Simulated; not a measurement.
# Pt4Lu2Cd8, r2SCAN: a self-consistent calculation at fixed positions

Program: an electronic-structure code (development build), plane waves with its own PAW datasets. The cell is a known structure type with other elements put in, then strained and with its atoms displaced. It was generated, and needn't be a real material.

## Input

Lengths are in Å, energies in eV and positions fractional. Keys for the starting density, mixing and convergence are left out.

```yaml
crystal:
  lattice:
    - [8.179428, -0.055983, -0.114467]
    - [-0.055983, 8.224219, -0.007531]
    - [-0.061013, -0.004014, 4.319676]
  atoms:
    - { symbol: Pt, position: [0.282344, 0.277768, 0.997198] }
    - { symbol: Pt, position: [0.216278, 0.774848, 0.495565] }
    - { symbol: Pt, position: [0.725046, 0.737187, 0.013485] }
    - { symbol: Pt, position: [0.777334, 0.231714, 0.493934] }
    - { symbol: Lu, position: [0.006486, 0.999428, 0.994488] }
    - { symbol: Lu, position: [0.509689, 0.500514, 0.472384] }
    - { symbol: Cd, position: [0.840632, 0.419316, 0.002602] }
    - { symbol: Cd, position: [0.081224, 0.331704, 0.477294] }
    - { symbol: Cd, position: [0.171508, 0.578699, 0.000983] }
    - { symbol: Cd, position: [0.918017, 0.651479, 0.514894] }
    - { symbol: Cd, position: [0.326899, 0.07904, 0.502474] }
    - { symbol: Cd, position: [0.595461, 0.160397, 0.983077] }
    - { symbol: Cd, position: [0.645019, 0.912003, 0.475261] }
    - { symbol: Cd, position: [0.411978, 0.843957, 0.029855] }
kpoints:
  mp_grid: { grid: [3, 3, 4], shift: [0.0, 0.5, 0.5] }
magnetization:
  spin_polarized: false
scf:
  occupations: { method: fermi_dirac }
  lower_state_search: "off"
hamiltonian:
  pseudopotentials: { kind: paw }
  xc: r2scan
basis:
  ecutwfc: 500
```

## Result

- Free energy: -145785.4952 eV per cell, -10413.2497 eV per atom (its zero depends on the PAW datasets)
- Energy extrapolated to zero smearing: -145785.3884 eV per cell
- Valence electrons: 282
- k-points at the start of the run: 18
- Spin: not polarised

Electrons near each atom are the smooth valence density's integral over a sphere (radii in Å: Pt 1.40, Lu 1.40, Cd 1.40). The spheres may overlap, only waves up to 11 Å⁻¹ are summed, and the values aren't ionic charges.

| Atom | Electrons |
|---|---|
| Pt 1 | 17.08 |
| Pt 2 | 17.11 |
| Pt 3 | 17.08 |
| Pt 4 | 17.11 |
| Lu 5 | 22.56 |
| Lu 6 | 22.56 |
| Cd 7 | 18.92 |
| Cd 8 | 18.93 |
| Cd 9 | 18.92 |
| Cd 10 | 18.90 |
| Cd 11 | 18.92 |
| Cd 12 | 18.91 |
| Cd 13 | 18.93 |
| Cd 14 | 18.93 |

Long-wave Fourier components of the smooth valence density, as its integral over the cell times exp(-iG·r), in electrons:

| h k l | d, Å | Re | Im |
|---|---|---|---|
| 0 1 0 | 8.224 | 0.17 | -0.37 |
| 1 0 0 | 8.176 | 0.45 | -0.96 |
| 1 -1 0 | 5.838 | -20.8 | -1.07 |
| 1 1 0 | 5.759 | -18.2 | -5.47 |
| 0 0 1 | 4.318 | 0.31 | -9.41 |
| 0 2 0 | 4.112 | -6.63 | 3.65 |
| 2 0 0 | 4.088 | -10.7 | -5.54 |
| 1 0 -1 | 3.864 | 8.60 | -5.97 |
| 0 1 -1 | 3.827 | 7.54 | -2.15 |
| 0 1 1 | 3.820 | 13.9 | 1.71 |
| 1 0 1 | 3.775 | 7.97 | 5.17 |
| 1 -2 0 | 3.694 | 1.46 | 0.71 |
| 2 -1 0 | 3.681 | 0.54 | -5.48 |
| 1 2 0 | 3.653 | -3.25 | -5.72 |

This state isn't known to be the ground state.
